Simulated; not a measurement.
# Au2La2Mg4, PBE: a self-consistent calculation at fixed positions

Program: an electronic-structure code (development build), plane waves with its own PAW datasets. The cell is strained, with displaced atoms. It was generated, and needn't be a real material.

## Input

Lengths are in Å, energies in eV and positions fractional. Keys for the starting density, mixing and convergence are left out.

```yaml
crystal:
  lattice:
    - [4.383623, -0.001257, 0.049298]
    - [2.193287, -5.007395, 0.037127]
    - [-0.088312, 0.019034, -8.032826]
  atoms:
    - { symbol: Au, position: [0.792789, 0.444628, 0.741763] }
    - { symbol: Au, position: [0.199254, 0.572479, 0.252346] }
    - { symbol: La, position: [0.022601, 0.877258, 0.754123] }
    - { symbol: La, position: [0.979272, 0.123675, 0.260229] }
    - { symbol: Mg, position: [0.353541, 0.271728, 0.95084] }
    - { symbol: Mg, position: [0.651217, 0.679213, 0.4274] }
    - { symbol: Mg, position: [0.631648, 0.688494, 0.045559] }
    - { symbol: Mg, position: [0.37057, 0.306379, 0.552014] }
kpoints:
  mp_grid: { grid: [5, 4, 3], shift: [0.5, 0.0, 0.5] }
magnetization:
  spin_polarized: false
scf:
  occupations: { method: fermi_dirac }
  lower_state_search: "off"
hamiltonian:
  pseudopotentials: { kind: paw }
  xc: pbe
basis:
  ecutwfc: 420
```

## Result

- Free energy: -46497.1716 eV per cell, -5812.1465 eV per atom (its zero depends on the PAW datasets)
- Energy extrapolated to zero smearing: -46497.0903 eV per cell
- Valence electrons: 100
- k-points at the start of the run: 31
- Spin: not polarised

Electrons near each atom are the smooth valence density's integral over a sphere (radii in Å: Au 1.40, La 1.40, Mg 1.40). The spheres may overlap, only waves up to 11 Å⁻¹ are summed, and the values aren't ionic charges.

| Atom | Electrons |
|---|---|
| Au 1 | 18.04 |
| Au 2 | 18.08 |
| La 3 | 8.30 |
| La 4 | 8.33 |
| Mg 5 | 9.06 |
| Mg 6 | 9.19 |
| Mg 7 | 9.11 |
| Mg 8 | 9.13 |

Long-wave Fourier components of the smooth valence density, as its integral over the cell times exp(-iG·r), in electrons:

| h k l | d, Å | Re | Im |
|---|---|---|---|
| 0 0 1 | 8.031 | -0.91 | -0.93 |
| 0 1 0 | 5.007 | -29.6 | 0.69 |
| 0 1 -1 | 4.258 | -10.4 | 0.18 |
| 0 1 1 | 4.239 | 15.6 | 1.36 |
| 1 1 0 | 4.016 | -3.86 | -1.60 |
| 0 0 2 | 4.016 | -16.1 | 1.80 |
| 1 0 0 | 4.014 | -0.31 | 0.37 |
| 1 1 -1 | 3.624 | -13.8 | -0.31 |
| 1 0 -1 | 3.618 | 15.5 | -0.95 |
| 1 0 1 | 3.565 | -17.0 | -1.60 |
| 1 1 1 | 3.560 | 9.70 | -2.10 |
| 0 1 -2 | 3.140 | 11.1 | -4.20 |
| 0 1 2 | 3.125 | 7.34 | -1.46 |
| 1 1 -2 | 2.872 | -20.3 | 1.56 |

This state isn't known to be the ground state.
